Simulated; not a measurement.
# Ge4RuPt3Se4, r2SCAN: a self-consistent calculation at fixed positions

Program: an electronic-structure code (development build), plane waves with its own PAW datasets. The cell is a crystal's, with a point defect. It was generated, and needn't be a real material.

## Input

Lengths are in Å, energies in eV and positions fractional. Keys for the starting density, mixing and convergence are left out.

```yaml
crystal:
  lattice:
    - [5.989149, -0.127233, -0.061347]
    - [-0.128439, 6.187254, 0.215274]
    - [-0.061112, 0.212438, 6.181896]
  atoms:
    - { symbol: Ge, position: [0.324934, 0.075, 0.623794] }
    - { symbol: Ge, position: [0.579099, 0.882165, 0.11995] }
    - { symbol: Ge, position: [0.05649, 0.121617, 0.145503] }
    - { symbol: Ge, position: [0.896004, 0.843232, 0.676325] }
    - { symbol: Ru, position: [0.003843, 0.688357, 0.000162] }
    - { symbol: Pt, position: [0.986446, 0.210741, 0.528624] }
    - { symbol: Pt, position: [0.486707, 0.718447, 0.482332] }
    - { symbol: Pt, position: [0.526091, 0.281398, 0.996771] }
    - { symbol: Se, position: [0.628811, 0.364867, 0.333544] }
    - { symbol: Se, position: [0.33668, 0.60473, 0.875193] }
    - { symbol: Se, position: [0.855407, 0.297762, 0.924721] }
    - { symbol: Se, position: [0.093813, 0.618006, 0.377617] }
kpoints:
  mp_grid: { grid: [3, 3, 3], shift: [0.5, 0.5, 0.5] }
magnetization:
  spin_polarized: false
scf:
  occupations: { method: fermi_dirac }
  lower_state_search: "off"
hamiltonian:
  pseudopotentials: { kind: paw }
  xc: r2scan
basis:
  ecutwfc: 500
```

## Result

- Free energy: -82623.3419 eV per cell, -6885.2785 eV per atom (its zero depends on the PAW datasets)
- Energy extrapolated to zero smearing: -82623.2515 eV per cell
- Valence electrons: 190
- k-points at the start of the run: 14
- Spin: not polarised

Electrons near each atom are the smooth valence density's integral over a sphere (radii in Å: Ge 1.40, Ru 1.40, Pt 1.40, Se 1.40). The spheres may overlap, only waves up to 11 Å⁻¹ are summed, and the values aren't ionic charges.

| Atom | Electrons |
|---|---|
| Ge 1 | 12.93 |
| Ge 2 | 12.82 |
| Ge 3 | 13.21 |
| Ge 4 | 13.14 |
| Ru 5 | 15.44 |
| Pt 6 | 17.21 |
| Pt 7 | 17.04 |
| Pt 8 | 17.71 |
| Se 9 | 15.32 |
| Se 10 | 15.39 |
| Se 11 | 16.17 |
| Se 12 | 15.19 |

Long-wave Fourier components of the smooth valence density, as its integral over the cell times exp(-iG·r), in electrons:

| h k l | d, Å | Re | Im |
|---|---|---|---|
| 0 1 0 | 6.172 | -6.94 | -3.67 |
| 0 0 1 | 6.170 | 6.16 | -2.85 |
| 1 0 0 | 5.984 | 6.86 | 1.76 |
| 0 1 1 | 4.521 | -10.6 | -2.64 |
| 1 -1 0 | 4.387 | -10.8 | 5.12 |
| 1 0 -1 | 4.335 | -10.6 | 3.59 |
| 1 0 1 | 4.258 | 4.11 | 15.0 |
| 0 1 -1 | 4.221 | -2.43 | -15.3 |
| 1 1 0 | 4.211 | 22.0 | -2.96 |
| 1 -1 -1 | 3.685 | -8.66 | -16.3 |
| 1 1 1 | 3.535 | 0.97 | 22.8 |
| 1 -1 1 | 3.475 | -12.1 | -1.64 |
| 1 1 -1 | 3.424 | 8.65 | 22.7 |
| 0 2 0 | 3.086 | -41.0 | -15.8 |

This state isn't known to be the ground state.
